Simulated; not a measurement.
# Sr2AuO4, PBEsol: a self-consistent calculation at fixed positions

Program: an electronic-structure code (development build), plane waves with its own PAW datasets. The cell is a crystal's, with a point defect. It was generated, and needn't be a real material.

## Input

Lengths are in Å, energies in eV and positions fractional. Keys for the starting density, mixing and convergence are left out.

```yaml
crystal:
  lattice:
    - [0.000409, 4.029131, 0.00114]
    - [4.032947, 0.000409, 0.000525]
    - [2.015812, 2.012891, -6.646771]
  atoms:
    - { symbol: Sr, position: [0.119101, 0.136798, 0.697171] }
    - { symbol: Sr, position: [0.884297, 0.86577, 0.292801] }
    - { symbol: Au, position: [0.506921, 0.519576, 0.026952] }
    - { symbol: O, position: [0.467325, 0.959847, 0.025018] }
    - { symbol: O, position: [0.975229, 0.502344, 0.011294] }
    - { symbol: O, position: [0.317522, 0.345889, 0.307913] }
    - { symbol: O, position: [0.666397, 0.688536, 0.668535] }
kpoints:
  mp_grid: { grid: [5, 5, 3], shift: [0.0, 0.0, 0.0] }
magnetization:
  spin_polarized: false
scf:
  occupations: { method: cold, width: 0.0732 }
  lower_state_search: "off"
hamiltonian:
  pseudopotentials: { kind: paw }
  xc: pbesol
total_charge: -1
basis:
  ecutwfc: 420
```

## Result

- Free energy: -22223.5171 eV per cell, -3174.7882 eV per atom (its zero depends on the PAW datasets)
- Energy extrapolated to zero smearing: -22223.5182 eV per cell
- Valence electrons: 64
- k-points at the start of the run: 38
- Spin: not polarised

Electrons near each atom are the smooth valence density's integral over a sphere (radii in Å: Sr 1.40, Au 1.40, O 0.95). The spheres may overlap, only waves up to 11 Å⁻¹ are summed, and the values aren't ionic charges.

| Atom | Electrons |
|---|---|
| Sr 1 | 8.05 |
| Sr 2 | 8.13 |
| Au 3 | 19.05 |
| O 4 | 5.82 |
| O 5 | 5.75 |
| O 6 | 5.71 |
| O 7 | 5.55 |

Long-wave Fourier components of the smooth valence density, as its integral over the cell times exp(-iG·r), in electrons:

| h k l | d, Å | Re | Im |
|---|---|---|---|
| 0 0 1 | 6.648 | 18.4 | -4.67 |
| 0 1 0 | 3.860 | -10.9 | 3.54 |
| 0 1 1 | 3.859 | -13.2 | 5.15 |
| 1 0 0 | 3.857 | -9.60 | 0.04 |
| 1 0 1 | 3.855 | -14.7 | 2.32 |
| 0 0 2 | 3.324 | 6.50 | -7.73 |
| 0 1 -1 | 2.983 | -11.4 | -0.28 |
| 0 1 2 | 2.982 | -10.3 | 5.32 |
| 1 0 -1 | 2.982 | -10.1 | -1.88 |
| 1 0 2 | 2.980 | -11.1 | 6.05 |
| 1 1 1 | 2.851 | 19.0 | -4.96 |
| 1 -1 0 | 2.850 | 19.7 | 1.68 |
| 1 1 0 | 2.620 | -2.48 | -3.76 |
| 1 -1 -1 | 2.620 | -3.23 | 0.79 |

This state isn't known to be the ground state.
